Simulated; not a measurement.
# PdCrGa2, a composed functional: a self-consistent calculation at fixed positions

Program: an electronic-structure code (development build), plane waves with its own PAW datasets. The cell is a known structure type with other elements put in, then strained and with its atoms displaced. It was generated, and needn't be a real material.

## Input

Lengths are in Å, energies in eV and positions fractional. Keys for the starting density, mixing and convergence are left out.

```yaml
crystal:
  lattice:
    - [1.699014, 2.967918, -0.020517]
    - [-1.707799, 2.97299, -0.005562]
    - [-1.735595, 0.961749, 6.999527]
  atoms:
    - { symbol: Pd, position: [0.804479, 0.319398, 0.499709] }
    - { symbol: Cr, position: [0.339678, 0.338661, 0.007551] }
    - { symbol: Ga, position: [0.943438, 0.109958, 0.821194] }
    - { symbol: Ga, position: [0.724754, 0.531319, 0.194566] }
kpoints:
  mp_grid: { grid: [6, 6, 3], shift: [0.0, 0.0, 0.5] }
magnetization:
  spin_polarized: false
scf:
  occupations: { method: fermi_dirac }
  lower_state_search: "off"
hamiltonian:
  pseudopotentials: { kind: paw }
  xc: { exchange: r2scan, correlation: pbe }
basis:
  ecutwfc: 500
```

## Result

- Free energy: -17942.7639 eV per cell, -4485.6910 eV per atom (its zero depends on the PAW datasets)
- Energy extrapolated to zero smearing: -17942.7041 eV per cell
- Valence electrons: 58
- k-points at the start of the run: 56
- Spin: not polarised

Electrons near each atom are the smooth valence density's integral over a sphere (radii in Å: Pd 1.40, Cr 1.40, Ga 1.40). The spheres may overlap, only waves up to 11 Å⁻¹ are summed, and the values aren't ionic charges.

| Atom | Electrons |
|---|---|
| Pd 1 | 17.37 |
| Cr 2 | 13.70 |
| Ga 3 | 12.43 |
| Ga 4 | 12.61 |

Long-wave Fourier components of the smooth valence density, as its integral over the cell times exp(-iG·r), in electrons:

| h k l | d, Å | Re | Im |
|---|---|---|---|
| 0 0 1 | 6.996 | 5.59 | -1.10 |
| 0 0 2 | 3.498 | 9.61 | 0.45 |
| 1 1 0 | 2.945 | 12.3 | -11.6 |
| 0 1 1 | 2.932 | 6.31 | 15.4 |
| 1 0 0 | 2.918 | 5.85 | 14.9 |
| 1 1 1 | 2.852 | -13.7 | 19.7 |
| 1 0 -1 | 2.850 | -10.6 | -22.9 |
| 0 1 0 | 2.846 | -11.4 | -21.7 |
| 1 1 -1 | 2.595 | -2.64 | 3.24 |
| 0 1 2 | 2.581 | -1.96 | -3.66 |
| 1 0 1 | 2.559 | -0.17 | -4.14 |
| 1 0 -2 | 2.428 | -6.90 | -12.5 |
| 0 1 -1 | 2.415 | -5.81 | -12.7 |
| 1 1 2 | 2.415 | -3.45 | 14.5 |

This state isn't known to be the ground state.
